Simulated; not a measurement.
# CsPbCl3, a composed functional: a self-consistent calculation at fixed positions

Program: an electronic-structure code (development build), plane waves with its own PAW datasets. The cell matches entry 1530110 of the Crystallography Open Database, at 1.042 times its volume per atom.

## Input

Lengths are in Å, energies in eV and positions fractional. Keys for the starting density, mixing and convergence are left out.

```yaml
crystal:
  lattice:
    - [5.682598, 0.0, 0.0]
    - [0.0, 5.682598, 0.0]
    - [0.0, 0.0, 5.682598]
  atoms:
    - { symbol: Cs, position: [0.0, 0.0, 0.0] }
    - { symbol: Pb, position: [0.5, 0.5, 0.5] }
    - { symbol: Cl, position: [0.5, 0.5, 0.0] }
    - { symbol: Cl, position: [0.0, 0.5, 0.5] }
    - { symbol: Cl, position: [0.5, 0.0, 0.5] }
kpoints:
  mp_grid: { grid: [3, 3, 3], shift: [0.5, 0.5, 0.5] }
magnetization:
  spin_polarized: false
scf:
  occupations: { method: fermi_dirac, width: 0.1173 }
  lower_state_search: "off"
hamiltonian:
  pseudopotentials: { kind: paw }
  xc: { exchange: b88, correlation: none }
basis:
  ecutwfc: 420
```

## Result

- Free energy: -20628.9728 eV per cell, -4125.7946 eV per atom (its zero depends on the PAW datasets)
- Energy extrapolated to zero smearing: -20628.9728 eV per cell
- Valence electrons: 44
- k-points at the start of the run: 4
- Spin: not polarised

Electrons near each atom are the smooth valence density's integral over a sphere (radii in Å: Cs 1.40, Pb 1.40, Cl 1.28). The spheres may overlap, only waves up to 11 Å⁻¹ are summed, and the values aren't ionic charges.

| Atom | Electrons |
|---|---|
| Cs 1 | 6.65 |
| Pb 2 | 11.81 |
| Cl 3 | 6.20 |
| Cl 4 | 6.20 |
| Cl 5 | 6.20 |

Long-wave Fourier components of the smooth valence density, as its integral over the cell times exp(-iG·r), in electrons:

| h k l | d, Å | Re | Im |
|---|---|---|---|
| 0 0 1 | 5.683 | -10.8 | 0.00 |
| 0 1 0 | 5.683 | -10.8 | 0.00 |
| 1 0 0 | 5.683 | -10.8 | 0.00 |
| 0 1 1 | 4.018 | 9.16 | 0.00 |
| 0 1 -1 | 4.018 | 9.16 | 0.00 |
| 1 0 1 | 4.018 | 9.16 | 0.00 |
| 1 0 -1 | 4.018 | 9.16 | 0.00 |
| 1 1 0 | 4.018 | 9.16 | 0.00 |
| 1 -1 0 | 4.018 | 9.16 | 0.00 |
| 1 1 1 | 3.281 | 7.38 | 0.00 |
| 1 1 -1 | 3.281 | 7.38 | 0.00 |
| 1 -1 1 | 3.281 | 7.38 | 0.00 |
| 1 -1 -1 | 3.281 | 7.38 | 0.00 |
| 0 0 2 | 2.841 | 19.5 | 0.00 |

This state isn't known to be the ground state.
